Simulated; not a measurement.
# NiN2Zr2, PBE0: a self-consistent calculation at fixed positions

Program: an electronic-structure code (development build), plane waves with its own PAW datasets. The cell is a known structure type with other elements put in, then strained and with its atoms displaced. It was generated, and needn't be a real material.

## Input

Lengths are in Å, energies in eV and positions fractional. Keys for the starting density, mixing and convergence are left out.

```yaml
crystal:
  lattice:
    - [3.333983, 3.53304, 0.044876]
    - [3.387476, -3.586532, 0.020079]
    - [-0.032478, -0.012398, -3.599255]
  atoms:
    - { symbol: Ni, position: [0.996918, 0.984231, 0.021427], spin: 2.0 }
    - { symbol: "N", position: [0.246134, 0.74343, 0.980472] }
    - { symbol: "N", position: [0.751857, 0.239168, 0.006764] }
    - { symbol: Zr, position: [0.257063, 0.252822, 0.487806] }
    - { symbol: Zr, position: [0.763295, 0.742174, 0.485714] }
kpoints:
  mp_grid: { grid: [4, 4, 5], shift: [0, 0, 0] }
magnetization:
  spin_polarized: true
scf:
  occupations: { method: fermi_dirac }
hamiltonian:
  pseudopotentials: { kind: paw }
  xc: pbe0
basis:
  ecutwfc: 420
```

## Result

- Free energy: -14972.8466 eV per cell, -2994.5693 eV per atom (its zero depends on the PAW datasets)
- Energy extrapolated to zero smearing: -14972.8404 eV per cell
- Valence electrons: 52
- k-points at the start of the run: 42
- Spin: collinear
- Total spin moment of the cell: about 0.0 μB

Electrons near each atom are the smooth valence density's integral over a sphere (radii in Å: Ni 1.38, N 1.02, Zr 1.40). The spheres may overlap, only waves up to 11 Å⁻¹ are summed, and the values aren't ionic charges. The spin moments are the program's own, from other spheres that don't overlap.

| Atom | Electrons | Spin moment, μB |
|---|---|---|
| Ni 1 | 19.23 | 0.01 |
| N 2 | 4.63 | 0.01 |
| N 3 | 4.61 | -0.01 |
| Zr 4 | 9.71 | 0.09 |
| Zr 5 | 9.79 | -0.09 |

Long-wave Fourier components of the smooth valence density, as its integral over the cell times exp(-iG·r), in electrons:

| h k l | d, Å | Re | Im |
|---|---|---|---|
| 0 1 0 | 4.925 | 15.6 | 1.60 |
| 1 0 0 | 4.849 | 16.6 | 0.30 |
| 0 0 1 | 3.599 | 8.47 | -2.85 |
| 1 -1 0 | 3.559 | 20.6 | -1.90 |
| 1 1 0 | 3.360 | 8.59 | 2.80 |
| 0 1 -1 | 2.918 | 13.9 | 3.15 |
| 1 0 -1 | 2.916 | 12.4 | 2.17 |
| 0 1 1 | 2.894 | 13.3 | -0.51 |
| 1 0 1 | 2.865 | 13.6 | -1.53 |
| 1 -1 -1 | 2.540 | -2.48 | 2.76 |
| 1 -1 1 | 2.522 | -2.80 | -2.68 |
| 1 1 -1 | 2.479 | 26.2 | 2.00 |
| 0 2 0 | 2.462 | -2.38 | 1.56 |
| 1 1 1 | 2.433 | 26.1 | 0.63 |

This state isn't known to be the ground state.
